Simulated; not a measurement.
# ReTl2Cl6, a composed functional: a self-consistent calculation at fixed positions

Program: an electronic-structure code (development build), plane waves with its own PAW datasets. The cell is a known structure type with other elements put in, at an estimated volume. It was generated, and needn't be a real material.

## Input

Lengths are in Å, energies in eV and positions fractional. Keys for the starting density, mixing and convergence are left out.

```yaml
crystal:
  lattice:
    - [6.753496, 0.0, 0.0]
    - [-3.376748, 5.848705, 0.0]
    - [-3.376748, 1.949568, 5.729884]
  atoms:
    - { symbol: Re, position: [0.5, 0.5, 0.5001] }
    - { symbol: Tl, position: [0.7657, 0.2343, 0.297] }
    - { symbol: Tl, position: [0.2343, 0.7657, 0.703] }
    - { symbol: Cl, position: [0.37217, 0.26833, 0.25641] }
    - { symbol: Cl, position: [0.73167, 0.84743, 0.25641] }
    - { symbol: Cl, position: [0.15257, 0.62783, 0.25641] }
    - { symbol: Cl, position: [0.62783, 0.73167, 0.74359] }
    - { symbol: Cl, position: [0.26833, 0.15257, 0.74359] }
    - { symbol: Cl, position: [0.84743, 0.37217, 0.74359] }
kpoints:
  mp_grid: { grid: [3, 3, 3], shift: [0.0, 0.0, 0.5] }
magnetization:
  spin_polarized: false
scf:
  occupations: { method: fermi_dirac }
  lower_state_search: "off"
hamiltonian:
  pseudopotentials: { kind: paw }
  xc: { exchange: r2scan, correlation: pbe }
basis:
  ecutwfc: 500
```

## Result

- Free energy: -40300.9619 eV per cell, -4477.8847 eV per atom (its zero depends on the PAW datasets)
- Energy extrapolated to zero smearing: -40300.8596 eV per cell
- Valence electrons: 83
- k-points at the start of the run: 14
- Spin: not polarised

Electrons near each atom are the smooth valence density's integral over a sphere (radii in Å: Re 1.40, Tl 1.40, Cl 1.28). The spheres may overlap, only waves up to 11 Å⁻¹ are summed, and the values aren't ionic charges.

| Atom | Electrons |
|---|---|
| Re 1 | 13.48 |
| Tl 2 | 11.22 |
| Tl 3 | 11.22 |
| Cl 4 | 6.28 |
| Cl 5 | 6.28 |
| Cl 6 | 6.28 |
| Cl 7 | 6.28 |
| Cl 8 | 6.28 |
| Cl 9 | 6.28 |

Long-wave Fourier components of the smooth valence density, as its integral over the cell times exp(-iG·r), in electrons:

| h k l | d, Å | Re | Im |
|---|---|---|---|
| 0 0 1 | 5.730 | -19.9 | 0.01 |
| 0 1 0 | 5.537 | -12.8 | 0.00 |
| 1 0 0 | 5.537 | -12.8 | 0.00 |
| 1 -1 -1 | 5.537 | -12.8 | -0.01 |
| 0 1 1 | 4.835 | -1.80 | -0.01 |
| 1 0 -1 | 4.835 | -1.80 | 0.01 |
| 1 -1 0 | 4.835 | -1.80 | 0.00 |
| 0 1 -1 | 3.463 | 19.4 | 0.01 |
| 1 0 1 | 3.463 | 19.4 | -0.01 |
| 1 -1 -2 | 3.463 | 19.4 | 0.01 |
| 1 1 0 | 3.377 | 13.8 | 0.00 |
| 1 -2 -1 | 3.377 | 13.8 | 0.01 |
| 2 -1 -1 | 3.377 | 13.9 | 0.01 |
| 0 1 2 | 2.964 | -0.19 | 0.01 |

This state isn't known to be the ground state.
